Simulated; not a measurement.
# PtSr2H6, a composed functional: a self-consistent calculation at fixed positions

Program: an electronic-structure code (development build), plane waves with its own PAW datasets. The cell is a known structure type with other elements put in, at an estimated volume. It was generated, and needn't be a real material.

## Input

Lengths are in Å, energies in eV and positions fractional. Keys for the starting density, mixing and convergence are left out.

```yaml
crystal:
  lattice:
    - [0.0, 3.837039, 3.837039]
    - [3.837039, 0.0, 3.837039]
    - [3.837039, 3.837039, 0.0]
  atoms:
    - { symbol: Pt, position: [0.0, 0.0, 0.0] }
    - { symbol: Sr, position: [0.25, 0.25, 0.25] }
    - { symbol: Sr, position: [0.75, 0.75, 0.75] }
    - { symbol: H, position: [0.777, 0.223, 0.223] }
    - { symbol: H, position: [0.223, 0.777, 0.223] }
    - { symbol: H, position: [0.223, 0.777, 0.777] }
    - { symbol: H, position: [0.777, 0.223, 0.777] }
    - { symbol: H, position: [0.223, 0.223, 0.777] }
    - { symbol: H, position: [0.777, 0.777, 0.223] }
kpoints:
  mp_grid: { grid: [4, 4, 4], shift: [0.0, 0.0, 0.0] }
magnetization:
  spin_polarized: false
scf:
  occupations: { method: fermi_dirac }
  lower_state_search: "off"
hamiltonian:
  pseudopotentials: { kind: paw }
  xc:
    exchange: { pbe: { weight: 1.0, kappa: 0.801, mu: 0.1927 } }
    correlation: pbesol
basis:
  ecutwfc: 420
```

## Result

- Free energy: -19666.4520 eV per cell, -2185.1613 eV per atom (its zero depends on the PAW datasets)
- Energy extrapolated to zero smearing: -19666.4095 eV per cell
- Valence electrons: 44
- k-points at the start of the run: 8
- Spin: not polarised

Electrons near each atom are the smooth valence density's integral over a sphere (radii in Å: Pt 1.40, Sr 1.40, H 0.66). The spheres may overlap, only waves up to 11 Å⁻¹ are summed, and the values aren't ionic charges.

| Atom | Electrons |
|---|---|
| Pt 1 | 17.53 |
| Sr 2 | 8.05 |
| Sr 3 | 8.05 |
| H 4 | 0.68 |
| H 5 | 0.68 |
| H 6 | 0.68 |
| H 7 | 0.68 |
| H 8 | 0.68 |
| H 9 | 0.68 |

Long-wave Fourier components of the smooth valence density, as its integral over the cell times exp(-iG·r), in electrons:

| h k l | d, Å | Re | Im |
|---|---|---|---|
| 0 0 1 | 4.431 | 14.9 | 0.00 |
| 0 1 0 | 4.431 | 14.9 | 0.00 |
| 1 0 0 | 4.431 | 14.9 | 0.00 |
| 1 1 1 | 4.431 | 14.9 | 0.00 |
| 0 1 1 | 3.837 | 3.03 | 0.00 |
| 1 0 1 | 3.837 | 3.03 | 0.00 |
| 1 1 0 | 3.837 | 3.03 | 0.00 |
| 0 1 -1 | 2.713 | 16.8 | 0.00 |
| 1 0 -1 | 2.713 | 16.8 | 0.00 |
| 1 1 2 | 2.713 | 16.8 | 0.00 |
| 1 2 1 | 2.713 | 16.8 | 0.00 |
| 1 -1 0 | 2.713 | 16.8 | 0.00 |
| 2 1 1 | 2.713 | 16.8 | 0.00 |
| 0 1 2 | 2.314 | 7.71 | 0.00 |

This state isn't known to be the ground state.
